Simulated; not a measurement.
# Ga2Ge2Li2, PBE: a self-consistent calculation at fixed positions

Program: an electronic-structure code (development build), plane waves with its own PAW datasets. The cell is strained, with displaced atoms. It was generated, and needn't be a real material.

## Input

Lengths are in Å, energies in eV and positions fractional. Keys for the starting density, mixing and convergence are left out.

```yaml
crystal:
  lattice:
    - [3.974796, 0.062581, 0.053129]
    - [-1.933201, 3.619559, -0.064267]
    - [0.086317, -0.070731, 6.572327]
  atoms:
    - { symbol: Ga, position: [0.361706, 0.646229, 0.035955] }
    - { symbol: Ga, position: [0.671599, 0.353845, 0.572093] }
    - { symbol: Ge, position: [0.335294, 0.658355, 0.448394] }
    - { symbol: Ge, position: [0.649404, 0.378662, 0.94034] }
    - { symbol: Li, position: [0.997354, 0.98241, 0.235447] }
    - { symbol: Li, position: [0.978275, 0.980791, 0.741563] }
kpoints:
  mp_grid: { grid: [5, 5, 3], shift: [0.0, 0.5, 0.5] }
magnetization:
  spin_polarized: false
scf:
  occupations: { method: fermi_dirac }
  lower_state_search: "off"
hamiltonian:
  pseudopotentials: { kind: paw }
  xc: pbe
basis:
  ecutwfc: 420
```

## Result

- Free energy: -16565.1173 eV per cell, -2760.8529 eV per atom (its zero depends on the PAW datasets)
- Energy extrapolated to zero smearing: -16565.1071 eV per cell
- Valence electrons: 60
- k-points at the start of the run: 38
- Spin: not polarised

Electrons near each atom are the smooth valence density's integral over a sphere (radii in Å: Ga 1.40, Ge 1.40, Li 1.40). The spheres may overlap, only waves up to 11 Å⁻¹ are summed, and the values aren't ionic charges.

| Atom | Electrons |
|---|---|
| Ga 1 | 12.55 |
| Ga 2 | 12.35 |
| Ge 3 | 13.11 |
| Ge 4 | 13.52 |
| Li 5 | 2.76 |
| Li 6 | 2.89 |

Long-wave Fourier components of the smooth valence density, as the integral over the cell of the density times exp(-iG·r), in electrons:

| h k l | d, Å | Re | Im |
|---|---|---|---|
| 0 0 1 | 6.569 | 0.75 | 3.14 |
| 0 1 0 | 3.649 | -21.7 | 2.08 |
| 1 0 0 | 3.535 | -18.7 | 0.94 |
| 1 -1 0 | 3.444 | -8.18 | -0.55 |
| 0 0 2 | 3.285 | 26.2 | 0.88 |
| 0 1 -1 | 3.220 | -12.2 | 1.68 |
| 0 1 1 | 3.161 | 8.18 | -2.58 |
| 1 0 1 | 3.131 | -13.6 | 0.17 |
| 1 0 -1 | 3.096 | 8.56 | 2.38 |
| 1 -1 1 | 3.094 | 16.5 | -1.45 |
| 1 -1 -1 | 3.009 | -7.27 | -0.89 |
| 0 1 -2 | 2.468 | -16.4 | 4.33 |
| 1 0 2 | 2.423 | -14.6 | -3.46 |
| 1 -1 2 | 2.418 | -11.7 | 2.44 |

This state isn't known to be the ground state.
